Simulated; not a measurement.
# K2HgO2, PBE: a self-consistent calculation at fixed positions

Program: an electronic-structure code (development build), plane waves with its own PAW datasets. The cell is strained, with displaced atoms. It was generated, and needn't be a real material.

## Input

Lengths are in Å, energies in eV and positions fractional. Keys for the starting density, mixing and convergence are left out.

```yaml
crystal:
  lattice:
    - [0.023884, 3.878989, 0.019554]
    - [3.938217, 0.023884, -0.012058]
    - [2.002354, 1.916889, -6.821108]
  atoms:
    - { symbol: K, position: [0.327107, 0.356735, 0.352252] }
    - { symbol: K, position: [0.693788, 0.689947, 0.661931] }
    - { symbol: Hg, position: [0.996256, 0.977018, 0.00633] }
    - { symbol: O, position: [0.14056, 0.120059, 0.725213] }
    - { symbol: O, position: [0.893125, 0.832383, 0.281192] }
kpoints:
  mp_grid: { grid: [5, 5, 3], shift: [0.0, 0.0, 0.5] }
magnetization:
  spin_polarized: false
scf:
  occupations: { method: fermi_dirac }
  lower_state_search: "off"
hamiltonian:
  pseudopotentials: { kind: paw }
  xc: pbe
basis:
  ecutwfc: 420
```

## Result

- Free energy: -18024.0776 eV per cell, -3604.8155 eV per atom (its zero depends on the PAW datasets)
- Energy extrapolated to zero smearing: -18024.0776 eV per cell
- Valence electrons: 50
- k-points at the start of the run: 38
- Spin: not polarised

Electrons near each atom are the smooth valence density's integral over a sphere (radii in Å: K 1.40, Hg 1.40, O 0.95). The spheres may overlap, only waves up to 11 Å⁻¹ are summed, and the values aren't ionic charges.

| Atom | Electrons |
|---|---|
| K 1 | 7.91 |
| K 2 | 7.89 |
| Hg 3 | 19.09 |
| O 4 | 5.64 |
| O 5 | 5.67 |

Long-wave Fourier components of the smooth valence density, as the integral over the cell of the density times exp(-iG·r), in electrons:

| h k l | d, Å | Re | Im |
|---|---|---|---|
| 0 0 1 | 6.824 | 7.13 | -0.27 |
| 0 1 1 | 3.790 | 16.2 | 3.42 |
| 0 1 0 | 3.777 | 14.8 | 3.92 |
| 1 0 0 | 3.741 | 16.9 | -0.11 |
| 1 0 1 | 3.721 | 14.0 | -0.26 |
| 0 0 2 | 3.412 | 0.13 | -0.34 |
| 0 1 2 | 2.987 | 14.4 | -2.36 |
| 0 1 -1 | 2.968 | 14.2 | -0.09 |
| 1 0 -1 | 2.966 | 14.8 | 1.20 |
| 1 0 2 | 2.937 | 13.9 | -1.02 |
| 1 1 1 | 2.780 | 29.1 | -0.69 |
| 1 -1 0 | 2.747 | 28.7 | -2.75 |
| 1 1 0 | 2.578 | 4.70 | 2.83 |
| 1 1 2 | 2.572 | 4.28 | 2.32 |

This state isn't known to be the ground state.
